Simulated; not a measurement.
# O2RuMn, r2SCAN: a self-consistent calculation at fixed positions

Program: an electronic-structure code (development build), plane waves with its own PAW datasets. The cell is a known structure type with other elements put in, at an estimated volume. It was generated, and needn't be a real material.

## Input

Lengths are in Å, energies in eV and positions fractional. Keys for the starting density, mixing and convergence are left out.

```yaml
crystal:
  lattice:
    - [1.470311, 2.546648, 0.0]
    - [-1.470311, 2.546648, 0.0]
    - [0.0, -1.697766, 4.893378]
  atoms:
    - { symbol: O, position: [0.2268, 0.2268, 0.6804] }
    - { symbol: O, position: [0.7732, 0.7732, 0.3196] }
    - { symbol: Ru, position: [0.0, 0.0, 0.0] }
    - { symbol: Mn, position: [0.5, 0.5, 0.5] }
kpoints:
  mp_grid: { grid: [7, 7, 4], shift: [0.0, 0.0, 0.0] }
magnetization:
  spin_polarized: false
scf:
  occupations: { method: methfessel_paxton, width: 0.0878 }
  lower_state_search: "off"
hamiltonian:
  pseudopotentials: { kind: paw }
  xc: r2scan
basis:
  ecutwfc: 500
```

## Result

- Free energy: -10926.8495 eV per cell, -2731.7124 eV per atom (its zero depends on the PAW datasets)
- Energy extrapolated to zero smearing: -10926.8494 eV per cell
- Valence electrons: 43
- k-points at the start of the run: 60
- Spin: not polarised

Electrons near each atom are the smooth valence density's integral over a sphere (radii in Å: O 0.95, Ru 1.40, Mn 1.40). The spheres may overlap, only waves up to 11 Å⁻¹ are summed, and the values aren't ionic charges.

| Atom | Electrons |
|---|---|
| O 1 | 5.83 |
| O 2 | 5.83 |
| Ru 3 | 15.01 |
| Mn 4 | 16.09 |

Long-wave Fourier components of the smooth valence density, as its integral over the cell times exp(-iG·r), in electrons:

| h k l | d, Å | Re | Im |
|---|---|---|---|
| 0 0 1 | 4.893 | -4.34 | 0.00 |
| 1 1 -1 | 2.509 | -0.04 | 0.00 |
| 0 1 0 | 2.509 | -0.04 | 0.00 |
| 1 0 0 | 2.509 | -0.04 | 0.00 |
| 0 0 2 | 2.447 | 12.1 | 0.00 |
| 1 1 0 | 2.406 | 9.44 | 0.00 |
| 0 1 -1 | 2.406 | 9.44 | 0.00 |
| 1 0 -1 | 2.406 | 9.44 | 0.00 |
| 1 1 -2 | 2.092 | 19.5 | 0.00 |
| 0 1 1 | 2.092 | 19.5 | 0.00 |
| 1 0 1 | 2.092 | 19.5 | 0.00 |
| 1 1 1 | 1.924 | 2.10 | 0.00 |
| 0 1 -2 | 1.924 | 2.10 | 0.00 |
| 1 0 -2 | 1.924 | 2.10 | 0.00 |

This state isn't known to be the ground state.
